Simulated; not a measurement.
# P2Ni2Na, PBE: a self-consistent calculation at fixed positions

Program: an electronic-structure code (development build), plane waves with its own PAW datasets. The cell is a known structure type with other elements put in, then strained and with its atoms displaced. It was generated, and needn't be a real material.

## Input

Lengths are in Å, energies in eV and positions fractional. Keys for the starting density, mixing and convergence are left out.

```yaml
crystal:
  lattice:
    - [0.034344, 3.68065, 0.000397]
    - [3.800821, 0.034344, -0.028845]
    - [1.952262, 1.85702, -4.504972]
  atoms:
    - { symbol: P, position: [0.36914, 0.363851, 0.256846] }
    - { symbol: P, position: [0.668635, 0.644462, 0.683815] }
    - { symbol: Ni, position: [0.794823, 0.250284, 0.493688] }
    - { symbol: Ni, position: [0.228295, 0.765004, 0.466952] }
    - { symbol: Na, position: [0.013131, 0.972455, 0.99845] }
kpoints:
  mp_grid: { grid: [5, 5, 4], shift: [0.0, 0.0, 0.0] }
magnetization:
  spin_polarized: false
scf:
  occupations: { method: fermi_dirac }
  lower_state_search: "off"
hamiltonian:
  pseudopotentials: { kind: paw }
  xc: pbe
basis:
  ecutwfc: 420
```

## Result

- Free energy: -14678.1258 eV per cell, -2935.6252 eV per atom (its zero depends on the PAW datasets)
- Energy extrapolated to zero smearing: -14678.0913 eV per cell
- Valence electrons: 55
- k-points at the start of the run: 51
- Spin: not polarised

Electrons near each atom are the smooth valence density's integral over a sphere (radii in Å: P 1.39, Ni 1.38, Na 1.40). The spheres may overlap, only waves up to 11 Å⁻¹ are summed, and the values aren't ionic charges.

| Atom | Electrons |
|---|---|
| P 1 | 5.48 |
| P 2 | 5.72 |
| Ni 3 | 18.81 |
| Ni 4 | 18.83 |
| Na 5 | 8.53 |

Long-wave Fourier components of the smooth valence density, as its integral over the cell times exp(-iG·r), in electrons:

| h k l | d, Å | Re | Im |
|---|---|---|---|
| 0 0 1 | 4.490 | -24.9 | -4.06 |
| 0 1 1 | 3.519 | 5.22 | 0.91 |
| 0 1 0 | 3.481 | 5.32 | 1.24 |
| 1 0 0 | 3.406 | 10.4 | -0.70 |
| 1 0 1 | 3.405 | -4.32 | -1.14 |
| 1 1 1 | 2.668 | -16.0 | 0.67 |
| 1 -1 0 | 2.620 | -16.0 | -1.23 |
| 0 1 2 | 2.369 | 4.56 | 1.14 |
| 0 1 -1 | 2.334 | 4.30 | 1.15 |
| 1 0 -1 | 2.323 | 4.36 | -0.42 |
| 1 0 2 | 2.322 | 15.8 | 1.51 |
| 1 1 2 | 2.304 | 27.4 | 3.35 |
| 1 1 0 | 2.283 | 28.1 | -2.18 |
| 1 -1 -1 | 2.273 | 27.7 | -4.74 |

This state isn't known to be the ground state.
